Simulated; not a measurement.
# Ni5Yb, PBE0: a self-consistent calculation at fixed positions

Program: an electronic-structure code (development build), plane waves with its own PAW datasets. The cell matches entry 1538923 of the Crystallography Open Database, at 0.971 times its volume per atom.

## Input

Lengths are in Å, energies in eV and positions fractional. Keys for the starting density, mixing and convergence are left out.

```yaml
crystal:
  lattice:
    - [4.778726, 0.0, 0.0]
    - [-2.389363, 4.138499, 0.0]
    - [0.0, 0.0, 3.937052]
  atoms:
    - { symbol: Ni, position: [0.5, 0.0, 0.5] }
    - { symbol: Ni, position: [0.5, 0.5, 0.5] }
    - { symbol: Ni, position: [0.0, 0.5, 0.5] }
    - { symbol: Ni, position: [0.3333, 0.6667, 0.0] }
    - { symbol: Ni, position: [0.6666, 0.3333, 0.0] }
    - { symbol: Yb, position: [0.0, 0.0, 0.0] }
kpoints:
  mp_grid: { grid: [3, 3, 3], shift: [0, 0, 0] }
magnetization:
  spin_polarized: false
scf:
  occupations: { method: fermi_dirac }
hamiltonian:
  pseudopotentials: { kind: paw }
  xc: pbe0
basis:
  ecutwfc: 420
```

## Result

The hybrid ran on the mesh above. Its free energy and density were then corrected to a 4×4×5 mesh, by adding the change that a PBE run showed between the two meshes.

- Free energy: -42980.1128 eV per cell, -7163.3521 eV per atom (its zero depends on the PAW datasets)
- Valence electrons: 114
- Spin: not polarised

Electrons near each atom are the smooth valence density's integral over a sphere (radii in Å: Ni 1.38, Yb 1.40). The spheres may overlap, only waves up to 11 Å⁻¹ are summed, and the values aren't ionic charges.

| Atom | Electrons |
|---|---|
| Ni 1 | 17.95 |
| Ni 2 | 17.96 |
| Ni 3 | 17.96 |
| Ni 4 | 17.97 |
| Ni 5 | 17.97 |
| Yb 6 | 22.37 |

Long-wave Fourier components of the smooth valence density, as its integral over the cell times exp(-iG·r), in electrons:

| h k l | d, Å | Re | Im |
|---|---|---|---|
| 0 1 0 | 4.138 | -11.6 | 0.00 |
| 1 0 0 | 4.138 | -11.6 | 0.00 |
| 1 -1 0 | 4.138 | -11.6 | 0.00 |
| 0 0 1 | 3.937 | 3.78 | 0.00 |
| 0 1 1 | 2.853 | 16.0 | 0.00 |
| 0 1 -1 | 2.853 | 16.0 | 0.00 |
| 1 0 1 | 2.853 | 16.0 | 0.00 |
| 1 0 -1 | 2.853 | 16.0 | 0.00 |
| 1 -1 1 | 2.853 | 16.0 | 0.00 |
| 1 -1 -1 | 2.853 | 16.0 | 0.00 |
| 1 1 0 | 2.389 | 26.1 | 0.01 |
| 1 -2 0 | 2.389 | 26.1 | 0.01 |
| 2 -1 0 | 2.389 | 26.1 | 0.02 |
| 0 2 0 | 2.069 | 33.9 | 0.00 |

A later search on this cell and these settings reached a state 15 meV per atom lower, so the state above isn't the ground state.
